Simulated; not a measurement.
# Y3Co3Sn3, PBE: a self-consistent calculation at fixed positions

Program: an electronic-structure code (development build), plane waves with its own PAW datasets. The cell is a known structure type with other elements put in, then strained and with its atoms displaced. It was generated, and needn't be a real material.

## Input

Lengths are in Å, energies in eV and positions fractional. Keys for the starting density, mixing and convergence are left out.

```yaml
crystal:
  lattice:
    - [7.556898, -0.008984, -0.044354]
    - [-3.78623, 6.478333, -0.022001]
    - [-0.022205, -0.025538, 3.808598]
  atoms:
    - { symbol: "Y", position: [0.551215, 0.965312, 0.471186] }
    - { symbol: "Y", position: [0.425542, 0.400813, 0.489747] }
    - { symbol: "Y", position: [0.976691, 0.598025, 0.521915] }
    - { symbol: Co, position: [0.989994, 0.017211, 0.5057] }
    - { symbol: Sn, position: [0.232239, 0.950575, 0.051205] }
    - { symbol: Sn, position: [0.721949, 0.72151, 0.10008] }
    - { symbol: Sn, position: [0.983599, 0.251565, 0.037516] }
    - { symbol: Co, position: [0.299467, 0.659165, 0.974826] }
    - { symbol: Co, position: [0.684071, 0.329726, 0.957102] }
kpoints:
  mp_grid: { grid: [3, 3, 5], shift: [0.0, 0.5, 0.0] }
magnetization:
  spin_polarized: false
scf:
  occupations: { method: fermi_dirac }
  lower_state_search: "off"
hamiltonian:
  pseudopotentials: { kind: paw }
  xc: pbe
basis:
  ecutwfc: 420
```

## Result

- Free energy: -44999.5805 eV per cell, -4999.9534 eV per atom (its zero depends on the PAW datasets)
- Energy extrapolated to zero smearing: -44999.4517 eV per cell
- Valence electrons: 126
- k-points at the start of the run: 23
- Spin: not polarised

Electrons near each atom are the smooth valence density's integral over a sphere (radii in Å: Y 1.40, Co 1.39, Sn 1.40). The spheres may overlap, only waves up to 11 Å⁻¹ are summed, and the values aren't ionic charges.

| Atom | Electrons |
|---|---|
| Y 1 | 8.95 |
| Y 2 | 8.92 |
| Y 3 | 9.03 |
| Co 4 | 16.63 |
| Sn 5 | 12.45 |
| Sn 6 | 12.43 |
| Sn 7 | 12.41 |
| Co 8 | 16.62 |
| Co 9 | 16.56 |

Long-wave Fourier components of the smooth valence density, as its integral over the cell times exp(-iG·r), in electrons:

| h k l | d, Å | Re | Im |
|---|---|---|---|
| 1 -1 0 | 6.533 | -1.15 | -0.53 |
| 1 0 0 | 6.519 | 8.24 | 1.67 |
| 0 1 0 | 6.473 | 2.98 | 3.19 |
| 0 0 1 | 3.808 | 20.2 | -5.40 |
| 2 -1 0 | 3.778 | 20.7 | 12.7 |
| 1 -2 0 | 3.752 | 16.8 | -0.07 |
| 1 1 0 | 3.744 | 27.8 | -10.6 |
| 1 0 -1 | 3.313 | -10.6 | -1.17 |
| 0 1 -1 | 3.302 | -20.8 | 6.52 |
| 1 -1 -1 | 3.295 | -22.8 | 7.47 |
| 1 -1 1 | 3.285 | -19.9 | -7.55 |
| 2 -2 0 | 3.267 | 7.12 | 4.57 |
| 1 0 1 | 3.264 | -7.99 | -2.96 |
| 0 1 1 | 3.263 | -11.1 | -4.37 |

This state isn't known to be the ground state.
